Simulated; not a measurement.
# Gd4Zn4, PBE +U: a self-consistent calculation at fixed positions

Program: an electronic-structure code (development build), plane waves with its own PAW datasets. The cell is strained, with displaced atoms. It was generated, and needn't be a real material.

## Input

Lengths are in Å, energies in eV and positions fractional. Keys for the starting density, mixing and convergence are left out.

```yaml
crystal:
  lattice:
    - [6.897548, 0.041407, -0.068276]
    - [0.041407, 7.23331, -0.159551]
    - [-0.034138, -0.079775, 3.43403]
  atoms:
    - { symbol: Gd, position: [0.005586, 0.001565, 0.012317] }
    - { symbol: Gd, position: [0.999865, 0.497602, 0.984529] }
    - { symbol: Gd, position: [0.503819, 0.995112, 0.002672] }
    - { symbol: Gd, position: [0.495996, 0.495442, 0.003793] }
    - { symbol: Zn, position: [0.250497, 0.242239, 0.508132] }
    - { symbol: Zn, position: [0.26007, 0.751304, 0.510805] }
    - { symbol: Zn, position: [0.755336, 0.250808, 0.49334] }
    - { symbol: Zn, position: [0.749268, 0.751796, 0.483061] }
kpoints:
  mp_grid: { grid: [3, 3, 5], shift: [0.0, 0.5, 0.0] }
magnetization:
  spin_polarized: false
scf:
  occupations: { method: fermi_dirac, width: 0.0913 }
hamiltonian:
  pseudopotentials: { kind: paw }
  xc: pbe
  hubbard:
    projectors: all-electron-ortho-atomic
    sites: [{ species: Gd, l: f, u_eff: 3.08 }]
basis:
  ecutwfc: 420
```

## Result

- Free energy: -50575.3164 eV per cell, -6321.9146 eV per atom (its zero depends on the PAW datasets)
- Energy extrapolated to zero smearing: -50575.2178 eV per cell
- Valence electrons: 120
- k-points at the start of the run: 23
- Spin: not polarised

Electrons near each atom are the smooth valence density's integral over a sphere (radii in Å: Gd 1.40, Zn 1.40). The spheres may overlap, only waves up to 11 Å⁻¹ are summed, and the values aren't ionic charges.

| Atom | Electrons |
|---|---|
| Gd 1 | 16.00 |
| Gd 2 | 16.00 |
| Gd 3 | 16.00 |
| Gd 4 | 15.99 |
| Zn 5 | 11.32 |
| Zn 6 | 11.31 |
| Zn 7 | 11.31 |
| Zn 8 | 11.30 |

Eigenvalues of the Hubbard occupation matrices (for one spin):

- Gd 1 4f: 0.00 0.01 0.01 0.92 0.97 0.98 0.98
- Gd 2 4f: 0.00 0.01 0.01 0.92 0.97 0.98 0.98
- Gd 3 4f: 0.00 0.01 0.01 0.92 0.97 0.98 0.98
- Gd 4 4f: 0.00 0.01 0.01 0.92 0.98 0.98 0.98

Long-wave Fourier components of the smooth valence density, as its integral over the cell times exp(-iG·r), in electrons:

| h k l | d, Å | Re | Im |
|---|---|---|---|
| 0 1 0 | 7.227 | 0.71 | -0.36 |
| 1 0 0 | 6.896 | -0.42 | -0.55 |
| 1 1 0 | 5.017 | -0.06 | -1.76 |
| 1 -1 0 | 4.962 | 0.02 | 1.08 |
| 0 2 0 | 3.614 | 11.4 | 1.13 |
| 2 0 0 | 3.448 | 10.7 | 0.96 |
| 0 0 1 | 3.431 | 10.6 | -0.51 |
| 1 2 0 | 3.216 | -0.65 | -1.66 |
| 1 -2 0 | 3.186 | 1.37 | 0.76 |
| 0 1 -1 | 3.155 | -0.95 | 1.62 |
| 2 1 0 | 3.126 | -0.93 | -2.06 |
| 2 -1 0 | 3.099 | -0.22 | -1.63 |
| 1 0 -1 | 3.096 | -2.03 | -0.98 |
| 1 0 1 | 3.048 | 2.49 | 0.24 |

This state isn't known to be the ground state.
